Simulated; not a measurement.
# Sc12Rh2Te4, r2SCAN: a self-consistent calculation at fixed positions

Program: an electronic-structure code (development build), plane waves with its own PAW datasets. The cell is a slab in vacuum. It was generated, and needn't be a real material.

## Input

Lengths are in Å, energies in eV and positions fractional. Keys for the starting density, mixing and convergence are left out.

```yaml
crystal:
  lattice:
    - [7.917425, 0.0, 0.0]
    - [3.764054, 7.965607, 0.0]
    - [0.0, 0.0, 21.13730742]
  atoms:
    - { symbol: Sc, position: [0.633972, 0.198855, 0.4704599] }
    - { symbol: Sc, position: [0.536759, 0.417837, 0.62642575] }
    - { symbol: Sc, position: [0.924999, 0.363668, 0.42605142] }
    - { symbol: Sc, position: [0.793193, 0.623344, 0.6020684] }
    - { symbol: Sc, position: [0.206948, 0.794505, 0.35602564] }
    - { symbol: Sc, position: [0.091147, 0.022974, 0.50600558] }
    - { symbol: Sc, position: [0.325985, 0.087176, 0.39260213] }
    - { symbol: Sc, position: [0.246722, 0.31557, 0.5575306] }
    - { symbol: Sc, position: [0.933687, 0.761379, 0.45034222] }
    - { symbol: Sc, position: [0.796701, 0.998478, 0.60610388] }
    - { symbol: Sc, position: [0.515324, 0.595804, 0.47806802] }
    - { symbol: Sc, position: [0.355163, 0.871649, 0.64397436] }
    - { symbol: Rh, position: [0.97277, 0.075754, 0.39610974] }
    - { symbol: Rh, position: [0.874162, 0.290699, 0.55466886] }
    - { symbol: Te, position: [0.260814, 0.440173, 0.40873726] }
    - { symbol: Te, position: [0.163398, 0.687706, 0.57601926] }
    - { symbol: Te, position: [0.667656, 0.693947, 0.35872781] }
    - { symbol: Te, position: [0.535749, 0.931772, 0.50683521] }
kpoints:
  mp_grid: { grid: [3, 3, 1], shift: [0.5, 0.5, 0.0] }
magnetization:
  spin_polarized: false
scf:
  occupations: { method: fermi_dirac }
hamiltonian:
  pseudopotentials: { kind: paw }
  xc: r2scan
basis:
  ecutwfc: 500
```

## Result

- Free energy: -66500.3111 eV per cell, -3694.4617 eV per atom (its zero depends on the PAW datasets)
- Energy extrapolated to zero smearing: -66499.9101 eV per cell
- Valence electrons: 230
- k-points at the start of the run: 5
- Spin: not polarised

Electrons near each atom are the smooth valence density's integral over a sphere (radii in Å: Sc 1.40, Rh 1.40, Te 1.40). The spheres may overlap, only waves up to 11 Å⁻¹ are summed, and the values aren't ionic charges.

| Atom | Electrons |
|---|---|
| Sc 1 | 9.43 |
| Sc 2 | 9.32 |
| Sc 3 | 9.53 |
| Sc 4 | 9.29 |
| Sc 5 | 9.44 |
| Sc 6 | 9.70 |
| Sc 7 | 9.42 |
| Sc 8 | 9.28 |
| Sc 9 | 9.37 |
| Sc 10 | 9.29 |
| Sc 11 | 9.33 |
| Sc 12 | 9.24 |
| Rh 13 | 16.37 |
| Rh 14 | 16.18 |
| Te 15 | 14.20 |
| Te 16 | 14.19 |
| Te 17 | 14.12 |
| Te 18 | 14.21 |

Long-wave Fourier components of the smooth valence density, as its integral over the cell times exp(-iG·r), in electrons:

| h k l | d, Å | Re | Im |
|---|---|---|---|
| 0 0 1 | 21.137 | -191 | -10.8 |
| 0 0 2 | 10.569 | 99.3 | 13.5 |
| 0 1 0 | 7.966 | 6.42 | 6.83 |
| 0 1 1 | 7.454 | -3.80 | -4.16 |
| 0 1 -1 | 7.454 | -7.60 | 5.32 |
| 1 0 0 | 7.158 | 9.78 | 0.17 |
| 0 0 3 | 7.046 | -6.21 | -6.54 |
| 1 1 0 | 7.020 | 15.0 | -15.4 |
| 1 0 1 | 6.780 | -16.5 | -9.28 |
| 1 0 -1 | 6.780 | -4.84 | 6.47 |
| 1 1 1 | 6.662 | -18.4 | 15.1 |
| 1 1 -1 | 6.662 | -4.73 | 4.20 |
| 0 1 2 | 6.361 | 5.29 | -7.17 |
| 0 1 -2 | 6.361 | 3.97 | -23.3 |

This state isn't known to be the ground state.
